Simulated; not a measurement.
# SnSe4Cu2Hg, a composed functional: a self-consistent calculation at fixed positions

Program: an electronic-structure code (development build), plane waves with its own PAW datasets. The cell is a slab in vacuum. It was generated, and needn't be a real material.

## Input

Lengths are in Å, energies in eV and positions fractional. Keys for the starting density, mixing and convergence are left out.

```yaml
crystal:
  lattice:
    - [7.108188, 0.0, 0.0]
    - [2.717119, 5.123268, 0.0]
    - [0.0, 0.0, 21.76380445]
  atoms:
    - { symbol: Sn, position: [0.174128, 0.376399, 0.47390997] }
    - { symbol: Se, position: [0.850841, 0.338777, 0.44364181] }
    - { symbol: Se, position: [0.346713, 0.547997, 0.39055672] }
    - { symbol: Se, position: [0.006833, 0.719831, 0.57113454] }
    - { symbol: Se, position: [0.513572, 0.95565, 0.51792332] }
    - { symbol: Cu, position: [0.613554, 0.678373, 0.42664676], spin: 1.0 }
    - { symbol: Cu, position: [0.794495, 0.04688, 0.54012582], spin: 1.0 }
    - { symbol: Hg, position: [0.381814, 0.768925, 0.60944328] }
kpoints:
  mp_grid: { grid: [3, 4, 1], shift: [0.0, 0.0, 0.0] }
magnetization:
  spin_polarized: true
scf:
  occupations: { method: fermi_dirac }
hamiltonian:
  pseudopotentials: { kind: paw }
  xc: { exchange: slater, correlation: pbe }
efield:
  axis: 3
  dipole_correction: true
  amplitude: 0.111
basis:
  ecutwfc: 420
```

## Result

- Free energy: -53672.4593 eV per cell, -6709.0574 eV per atom (its zero depends on the PAW datasets)
- Energy extrapolated to zero smearing: -53672.4035 eV per cell
- Valence electrons: 136
- k-points at the start of the run: 7
- Spin: collinear, with every site's spin moment under 0.01 μB

Electrons near each atom are the smooth valence density's integral over a sphere (radii in Å: Sn 1.40, Se 1.40, Cu 1.40, Hg 1.40). The spheres may overlap, only waves up to 11 Å⁻¹ are summed, and the values aren't ionic charges.

| Atom | Electrons |
|---|---|
| Sn 1 | 12.22 |
| Se 2 | 15.45 |
| Se 3 | 14.81 |
| Se 4 | 15.44 |
| Se 5 | 15.00 |
| Cu 6 | 19.02 |
| Cu 7 | 19.03 |
| Hg 8 | 18.46 |

Long-wave Fourier components of the smooth valence density, as its integral over the cell times exp(-iG·r), in electrons:

| h k l | d, Å | Re | Im |
|---|---|---|---|
| 0 0 1 | 21.764 | -121 | -0.38 |
| 0 0 2 | 10.882 | 83.2 | 1.04 |
| 0 0 3 | 7.255 | -36.3 | -1.79 |
| 1 0 0 | 6.280 | -15.6 | 6.27 |
| 1 0 1 | 6.034 | 14.7 | -4.58 |
| 1 0 -1 | 6.034 | 8.03 | -14.4 |
| 0 0 4 | 5.441 | -3.34 | 1.90 |
| 1 0 2 | 5.439 | -6.55 | 7.67 |
| 1 0 -2 | 5.439 | 3.98 | 25.6 |
| 1 1 0 | 5.397 | 4.58 | -5.54 |
| 1 1 1 | 5.238 | -6.52 | 4.77 |
| 1 1 -1 | 5.238 | 6.26 | 2.60 |
| 0 1 0 | 5.123 | -6.94 | 29.0 |
| 0 1 1 | 4.987 | -8.09 | -1.16 |

This state isn't known to be the ground state.
